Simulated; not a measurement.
# Sb4Rb4Mn4, PBE: a self-consistent calculation at fixed positions

Program: an electronic-structure code (development build), plane waves with its own PAW datasets. The cell is strained, with displaced atoms. It was generated, and needn't be a real material.

## Input

Lengths are in Å, energies in eV and positions fractional. Keys for the starting density, mixing and convergence are left out.

```yaml
crystal:
  lattice:
    - [9.299742, -0.010913, -0.007283]
    - [-0.005457, 4.672117, -0.010076]
    - [4.643359, -0.023477, 8.358263]
  atoms:
    - { symbol: Sb, position: [0.376078, 0.510207, 0.195765] }
    - { symbol: Sb, position: [0.88243, 0.461312, 0.202796] }
    - { symbol: Sb, position: [0.346153, 0.00408, 0.819928] }
    - { symbol: Sb, position: [0.839897, 0.028643, 0.827793] }
    - { symbol: Rb, position: [0.169775, 0.505514, 0.622034] }
    - { symbol: Rb, position: [0.683111, 0.498367, 0.640869] }
    - { symbol: Rb, position: [0.084705, 0.003071, 0.329646] }
    - { symbol: Rb, position: [0.576693, 0.941699, 0.362183] }
    - { symbol: Mn, position: [0.997687, 0.979238, 0.008581] }
    - { symbol: Mn, position: [0.488931, 0.005821, 0.014082] }
    - { symbol: Mn, position: [0.274126, 0.489561, 0.980177] }
    - { symbol: Mn, position: [0.726207, 0.524936, 0.014763] }
kpoints:
  mp_grid: { grid: [3, 4, 2], shift: [0.5, 0.0, 0.0] }
magnetization:
  spin_polarized: false
scf:
  occupations: { method: fermi_dirac }
  lower_state_search: "off"
hamiltonian:
  pseudopotentials: { kind: paw }
  xc: pbe
basis:
  ecutwfc: 420
```

## Result

- Free energy: -54597.9292 eV per cell, -4549.8274 eV per atom (its zero depends on the PAW datasets)
- Energy extrapolated to zero smearing: -54597.5379 eV per cell
- Valence electrons: 156
- k-points at the start of the run: 14
- Spin: not polarised

Electrons near each atom are the smooth valence density's integral over a sphere (radii in Å: Sb 1.40, Rb 1.40, Mn 1.40). The spheres may overlap, only waves up to 11 Å⁻¹ are summed, and the values aren't ionic charges.

| Atom | Electrons |
|---|---|
| Sb 1 | 13.20 |
| Sb 2 | 13.13 |
| Sb 3 | 13.18 |
| Sb 4 | 13.13 |
| Rb 5 | 7.47 |
| Rb 6 | 7.48 |
| Rb 7 | 7.51 |
| Rb 8 | 7.49 |
| Mn 9 | 14.06 |
| Mn 10 | 14.12 |
| Mn 11 | 14.17 |
| Mn 12 | 14.07 |

Long-wave Fourier components of the smooth valence density, as the integral over the cell of the density times exp(-iG·r), in electrons:

| h k l | d, Å | Re | Im |
|---|---|---|---|
| 0 0 1 | 8.362 | 58.4 | -4.50 |
| 1 0 0 | 8.133 | -3.90 | -0.91 |
| 1 0 1 | 8.122 | -2.57 | -1.80 |
| 1 0 -1 | 4.785 | -4.69 | 0.36 |
| 1 0 2 | 4.778 | -1.31 | -0.33 |
| 0 1 0 | 4.672 | -0.19 | 0.10 |
| 2 0 1 | 4.650 | -0.51 | 9.43 |
| 0 0 2 | 4.181 | 11.2 | 1.06 |
| 0 1 -1 | 4.086 | 2.83 | -21.5 |
| 0 1 1 | 4.071 | 6.44 | 20.0 |
| 2 0 0 | 4.066 | -7.27 | 25.8 |
| 2 0 2 | 4.061 | -0.42 | -23.2 |
| 1 -1 1 | 4.057 | 6.77 | -2.75 |
| 1 1 0 | 4.051 | 3.01 | -3.84 |

This state isn't known to be the ground state. Spin polarisation was switched off, and a magnetic state may lie much lower.
